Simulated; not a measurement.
# Ni3P3Mn3, r2SCAN: a self-consistent calculation at fixed positions

Program: an electronic-structure code (development build), plane waves with its own PAW datasets. The cell is a known structure type with other elements put in, at an estimated volume. It was generated, and needn't be a real material.

## Input

Lengths are in Å, energies in eV and positions fractional. Keys for the starting density, mixing and convergence are left out.

```yaml
crystal:
  lattice:
    - [6.118177, 0.0, 0.0]
    - [-3.059088, 5.298499, 0.0]
    - [0.0, 0.0, 3.46205]
  atoms:
    - { symbol: Ni, position: [0.2557, 0.0, 0.0] }
    - { symbol: Ni, position: [0.7443, 0.7443, 0.0] }
    - { symbol: Ni, position: [0.0, 0.2557, 0.0] }
    - { symbol: P, position: [0.3333, 0.6667, 0.0] }
    - { symbol: P, position: [0.6667, 0.3333, 0.0] }
    - { symbol: P, position: [0.0, 0.0, 0.5] }
    - { symbol: Mn, position: [0.59, 0.0, 0.5] }
    - { symbol: Mn, position: [0.41, 0.41, 0.5] }
    - { symbol: Mn, position: [0.0, 0.59, 0.5] }
kpoints:
  mp_grid: { grid: [4, 4, 5], shift: [0.0, 0.0, 0.0] }
magnetization:
  spin_polarized: false
scf:
  occupations: { method: fermi_dirac }
  lower_state_search: "off"
hamiltonian:
  pseudopotentials: { kind: paw }
  xc: r2scan
basis:
  ecutwfc: 500
```

## Result

- Free energy: -31526.3792 eV per cell, -3502.9310 eV per atom (its zero depends on the PAW datasets)
- Energy extrapolated to zero smearing: -31526.1811 eV per cell
- Valence electrons: 114
- k-points at the start of the run: 21
- Spin: not polarised

Electrons near each atom are the smooth valence density's integral over a sphere (radii in Å: Ni 1.38, P 1.39, Mn 1.40). The spheres may overlap, only waves up to 11 Å⁻¹ are summed, and the values aren't ionic charges.

| Atom | Electrons |
|---|---|
| Ni 1 | 18.05 |
| Ni 2 | 18.05 |
| Ni 3 | 18.05 |
| P 4 | 4.94 |
| P 5 | 4.94 |
| P 6 | 5.03 |
| Mn 7 | 14.49 |
| Mn 8 | 14.49 |
| Mn 9 | 14.49 |

Long-wave Fourier components of the smooth valence density, as its integral over the cell times exp(-iG·r), in electrons:

| h k l | d, Å | Re | Im |
|---|---|---|---|
| 0 1 0 | 5.298 | 6.09 | 0.00 |
| 1 0 0 | 5.298 | 6.09 | 0.00 |
| 1 -1 0 | 5.298 | 6.08 | 0.00 |
| 0 0 1 | 3.462 | 12.0 | 0.00 |
| 1 1 0 | 3.059 | -22.6 | -7.69 |
| 1 -2 0 | 3.059 | -22.6 | -7.69 |
| 2 -1 0 | 3.059 | -22.6 | 7.69 |
| 0 1 1 | 2.898 | 16.2 | 0.00 |
| 0 1 -1 | 2.898 | 16.2 | 0.00 |
| 1 0 1 | 2.898 | 16.2 | 0.00 |
| 1 0 -1 | 2.898 | 16.2 | 0.00 |
| 1 -1 1 | 2.898 | 16.2 | 0.00 |
| 1 -1 -1 | 2.898 | 16.2 | 0.00 |
| 0 2 0 | 2.649 | 4.99 | 0.00 |

This state isn't known to be the ground state.
